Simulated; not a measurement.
# Li4, HSE06: a self-consistent calculation at fixed positions

Program: an electronic-structure code (development build), plane waves with its own PAW datasets. The cell is strained, with displaced atoms. It was generated, and needn't be a real material.

## Input

Lengths are in Å, energies in eV and positions fractional. Keys for the starting density, mixing and convergence are left out.

```yaml
crystal:
  lattice:
    - [-2.234862, -0.012202, 2.203454]
    - [2.211769, -4.443181, 2.204766]
    - [2.23785, 4.444857, 2.182037]
  atoms:
    - { symbol: Li, position: [0.954162, 0.986893, 0.959358] }
    - { symbol: Li, position: [0.10903, 0.476595, 0.476756] }
    - { symbol: Li, position: [0.497105, 0.985268, 0.480014] }
    - { symbol: Li, position: [0.429928, 0.491346, 0.978906] }
kpoints:
  mp_grid: { grid: [4, 2, 2], shift: [0, 0, 0] }
magnetization:
  spin_polarized: false
scf:
  occupations: { method: fermi_dirac, width: 0.1045 }
hamiltonian:
  pseudopotentials: { kind: paw }
  xc: hse06
basis:
  ecutwfc: 420
```

## Result

The hybrid ran on the mesh above. Its free energy and density were then corrected to a 6×4×4 mesh, by adding the change that a PBE run showed between the two meshes.

- Free energy: -818.9110 eV per cell, -204.7278 eV per atom (its zero depends on the PAW datasets)
- Valence electrons: 12
- k-points at the start of the run: 12
- Spin: not polarised

Electrons near each atom are the smooth valence density's integral over a sphere (radii in Å: Li 1.40). The spheres may overlap, only waves up to 11 Å⁻¹ are summed, and the values aren't ionic charges.

| Atom | Electrons |
|---|---|
| Li 1 | 2.46 |
| Li 2 | 2.45 |
| Li 3 | 2.46 |
| Li 4 | 2.46 |

Long-wave Fourier components of the smooth valence density, as its integral over the cell times exp(-iG·r), in electrons:

| h k l | d, Å | Re | Im |
|---|---|---|---|
| 0 0 1 | 5.112 | -0.06 | 0.28 |
| 0 1 0 | 5.110 | 0.01 | -0.06 |
| 0 1 -1 | 4.444 | -0.03 | -0.14 |
| 1 0 0 | 3.138 | -0.30 | -1.41 |
| 0 1 1 | 3.124 | -0.09 | 0.38 |
| 1 0 -1 | 2.694 | 0.62 | 0.60 |
| 1 -1 0 | 2.683 | 0.39 | 2.33 |
| 0 1 -2 | 2.677 | -0.12 | -0.37 |
| 0 2 -1 | 2.676 | 0.01 | -0.54 |
| 1 1 0 | 2.666 | -0.07 | 2.07 |
| 1 0 1 | 2.655 | 0.25 | 1.06 |
| 1 1 -1 | 2.573 | 6.13 | -0.29 |
| 0 0 2 | 2.556 | 6.24 | 2.14 |
| 0 2 0 | 2.555 | 6.48 | 1.23 |

This state isn't known to be the ground state.
